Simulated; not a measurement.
# Ni2Cs2Br6, PBE: a self-consistent calculation at fixed positions

Program: an electronic-structure code (development build), plane waves with its own PAW datasets. The cell is a known structure type with other elements put in, at an estimated volume. It was generated, and needn't be a real material.

## Input

Lengths are in Å, energies in eV and positions fractional. Keys for the starting density, mixing and convergence are left out.

```yaml
crystal:
  lattice:
    - [3.63409, 6.294427, 0.0]
    - [-3.63409, 6.294427, 0.0]
    - [0.0, 0.0, 6.208154]
  atoms:
    - { symbol: Ni, position: [0.0, 0.0, 0.0] }
    - { symbol: Ni, position: [0.0, 0.0, 0.5] }
    - { symbol: Cs, position: [0.3333, 0.3334, 0.75] }
    - { symbol: Cs, position: [0.6666, 0.6667, 0.25] }
    - { symbol: Br, position: [0.157, 0.686, 0.25] }
    - { symbol: Br, position: [0.314, 0.843, 0.75] }
    - { symbol: Br, position: [0.157, 0.157, 0.25] }
    - { symbol: Br, position: [0.843, 0.314, 0.75] }
    - { symbol: Br, position: [0.686, 0.157, 0.25] }
    - { symbol: Br, position: [0.843, 0.843, 0.75] }
kpoints:
  mp_grid: { grid: [3, 3, 3], shift: [0.0, 0.0, 0.0] }
magnetization:
  spin_polarized: false
scf:
  occupations: { method: fermi_dirac, width: 0.0236 }
  lower_state_search: "off"
hamiltonian:
  pseudopotentials: { kind: paw }
  xc: pbe
basis:
  ecutwfc: 420
```

## Result

- Free energy: -39728.4760 eV per cell, -3972.8476 eV per atom (its zero depends on the PAW datasets)
- Energy extrapolated to zero smearing: -39728.4546 eV per cell
- Valence electrons: 96
- k-points at the start of the run: 8
- Spin: not polarised

Electrons near each atom are the smooth valence density's integral over a sphere (radii in Å: Ni 1.38, Cs 1.40, Br 1.40). The spheres may overlap, only waves up to 11 Å⁻¹ are summed, and the values aren't ionic charges.

| Atom | Electrons |
|---|---|
| Ni 1 | 17.45 |
| Ni 2 | 17.45 |
| Cs 3 | 6.67 |
| Cs 4 | 6.67 |
| Br 5 | 6.12 |
| Br 6 | 6.12 |
| Br 7 | 6.12 |
| Br 8 | 6.12 |
| Br 9 | 6.12 |
| Br 10 | 6.12 |

Long-wave Fourier components of the smooth valence density, as its integral over the cell times exp(-iG·r), in electrons:

| h k l | d, Å | Re | Im |
|---|---|---|---|
| 0 1 0 | 6.294 | 34.8 | 0.00 |
| 1 0 0 | 6.294 | 34.8 | 0.00 |
| 1 1 0 | 6.294 | 34.8 | 0.00 |
| 0 1 1 | 4.420 | 2.03 | 0.00 |
| 0 1 -1 | 4.420 | -2.03 | 0.00 |
| 1 0 1 | 4.420 | 2.03 | 0.00 |
| 1 0 -1 | 4.420 | -2.03 | 0.00 |
| 1 1 1 | 4.420 | -2.03 | 0.00 |
| 1 1 -1 | 4.420 | 2.03 | 0.00 |
| 1 -1 0 | 3.634 | 29.9 | 0.01 |
| 1 2 0 | 3.634 | 29.9 | 0.00 |
| 2 1 0 | 3.634 | 29.9 | 0.00 |
| 0 2 0 | 3.147 | 15.2 | 0.00 |
| 2 0 0 | 3.147 | 15.2 | 0.00 |

This state isn't known to be the ground state.
